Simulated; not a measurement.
# SbSeCl5Rb2, a composed functional: a self-consistent calculation at fixed positions

Program: an electronic-structure code (development build), plane waves with its own PAW datasets. The cell is a crystal's, with a point defect. It was generated, and needn't be a real material.

## Input

Lengths are in Å, energies in eV and positions fractional. Keys for the starting density, mixing and convergence are left out.

```yaml
crystal:
  lattice:
    - [0.221686, 5.248291, 5.112526]
    - [5.030906, 0.333529, 5.000682]
    - [5.241477, 5.347018, 0.122959]
  atoms:
    - { symbol: Sb, position: [0.991718, 0.009189, 0.993818] }
    - { symbol: Se, position: [0.76806, 0.216451, 0.258461] }
    - { symbol: Cl, position: [0.227581, 0.740834, 0.25266] }
    - { symbol: Cl, position: [0.236622, 0.7604, 0.7653] }
    - { symbol: Cl, position: [0.769304, 0.253564, 0.752188] }
    - { symbol: Cl, position: [0.251095, 0.236103, 0.749748] }
    - { symbol: Cl, position: [0.764876, 0.759252, 0.237836] }
    - { symbol: Rb, position: [0.249076, 0.262182, 0.254189] }
    - { symbol: Rb, position: [0.756229, 0.751445, 0.748335] }
kpoints:
  mp_grid: { grid: [3, 3, 3], shift: [0.5, 0.5, 0.0] }
magnetization:
  spin_polarized: false
scf:
  occupations: { method: cold, width: 0.1566 }
  lower_state_search: "off"
hamiltonian:
  pseudopotentials: { kind: paw }
  xc:
    exchange: { pbe: { weight: 1.0, kappa: 0.521, mu: 0.2199 } }
    correlation: pbe
basis:
  ecutwfc: 420
```

## Result

- Free energy: -23850.9972 eV per cell, -2650.1108 eV per atom (its zero depends on the PAW datasets)
- Energy extrapolated to zero smearing: -23850.9992 eV per cell
- Valence electrons: 84
- k-points at the start of the run: 14
- Spin: not polarised

Electrons near each atom are the smooth valence density's integral over a sphere (radii in Å: Sb 1.40, Se 1.40, Cl 1.28, Rb 1.40). The spheres may overlap, only waves up to 11 Å⁻¹ are summed, and the values aren't ionic charges.

| Atom | Electrons |
|---|---|
| Sb 1 | 13.27 |
| Se 2 | 15.05 |
| Cl 3 | 6.20 |
| Cl 4 | 6.21 |
| Cl 5 | 6.23 |
| Cl 6 | 6.22 |
| Cl 7 | 6.24 |
| Rb 8 | 7.44 |
| Rb 9 | 7.44 |

Long-wave Fourier components of the smooth valence density, as its integral over the cell times exp(-iG·r), in electrons:

| h k l | d, Å | Re | Im |
|---|---|---|---|
| 1 1 1 | 6.085 | 17.1 | -8.28 |
| 0 0 1 | 5.894 | 12.5 | -8.18 |
| 1 0 0 | 5.746 | 16.9 | 9.06 |
| 0 1 0 | 5.579 | 15.5 | -8.85 |
| 1 0 1 | 5.113 | 18.0 | -1.00 |
| 0 1 1 | 5.012 | 1.64 | -0.27 |
| 1 1 0 | 4.991 | 17.9 | 2.83 |
| 1 1 2 | 3.741 | 3.80 | 1.17 |
| 2 1 1 | 3.657 | 19.5 | -0.58 |
| 1 0 -1 | 3.538 | 3.51 | 1.05 |
| 1 2 1 | 3.535 | 3.75 | -3.72 |
| 0 1 -1 | 3.492 | 18.3 | 1.82 |
| 1 -1 0 | 3.436 | 3.92 | 4.07 |
| 2 1 2 | 3.188 | 6.23 | -6.30 |

This state isn't known to be the ground state.
